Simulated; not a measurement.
# Se4Y4, PBEsol: a self-consistent calculation at fixed positions

Program: an electronic-structure code (development build), plane waves with its own PAW datasets. The cell is strained, with displaced atoms. It was generated, and needn't be a real material.

## Input

Lengths are in Å, energies in eV and positions fractional. Keys for the starting density, mixing and convergence are left out.

```yaml
crystal:
  lattice:
    - [-2.806218, 5.506222, 2.77313]
    - [2.921592, -2.836337, 5.828085]
    - [2.814247, 2.751499, 0.011254]
  atoms:
    - { symbol: Se, position: [0.002362, 0.967028, 0.956501] }
    - { symbol: Se, position: [0.012663, 0.508346, 0.484178] }
    - { symbol: Se, position: [0.496737, 0.759322, 0.746173] }
    - { symbol: Se, position: [0.496454, 0.267841, 0.198604] }
    - { symbol: "Y", position: [0.240019, 0.378893, 0.926172] }
    - { symbol: "Y", position: [0.256893, 0.903925, 0.337873] }
    - { symbol: "Y", position: [0.761365, 0.106615, 0.566334] }
    - { symbol: "Y", position: [0.752144, 0.615488, 0.13438] }
kpoints:
  mp_grid: { grid: [3, 3, 5], shift: [0.5, 0.5, 0.5] }
magnetization:
  spin_polarized: false
scf:
  occupations: { method: fermi_dirac }
  lower_state_search: "off"
hamiltonian:
  pseudopotentials: { kind: paw }
  xc: pbesol
basis:
  ecutwfc: 420
```

## Result

- Free energy: -36890.9136 eV per cell, -4611.3642 eV per atom (its zero depends on the PAW datasets)
- Energy extrapolated to zero smearing: -36890.8470 eV per cell
- Valence electrons: 108
- k-points at the start of the run: 23
- Spin: not polarised

Electrons near each atom are the smooth valence density's integral over a sphere (radii in Å: Se 1.40, Y 1.40). The spheres may overlap, only waves up to 11 Å⁻¹ are summed, and the values aren't ionic charges.

| Atom | Electrons |
|---|---|
| Se 1 | 15.35 |
| Se 2 | 15.29 |
| Se 3 | 15.25 |
| Se 4 | 15.31 |
| Y 5 | 9.11 |
| Y 6 | 9.07 |
| Y 7 | 8.96 |
| Y 8 | 9.01 |

Long-wave Fourier components of the smooth valence density, as its integral over the cell times exp(-iG·r), in electrons:

| h k l | d, Å | Re | Im |
|---|---|---|---|
| 0 1 0 | 7.005 | 0.18 | 3.14 |
| 1 0 0 | 6.421 | 0.91 | -2.01 |
| 1 -1 0 | 5.194 | 1.51 | -2.30 |
| 1 1 0 | 4.377 | -0.97 | 2.93 |
| 0 0 1 | 3.778 | 4.05 | -2.26 |
| 1 0 1 | 3.746 | -4.34 | -1.34 |
| 0 2 0 | 3.502 | 4.04 | 7.47 |
| 0 1 1 | 3.418 | -5.73 | 3.60 |
| 1 -1 1 | 3.354 | 0.71 | -5.36 |
| 1 -2 0 | 3.321 | 22.1 | -0.08 |
| 1 1 1 | 3.255 | 22.1 | 6.66 |
| 0 1 -1 | 3.240 | 22.6 | -6.91 |
| 2 0 0 | 3.211 | 22.9 | -0.43 |
| 2 -1 0 | 3.127 | -1.25 | -0.50 |

This state isn't known to be the ground state.
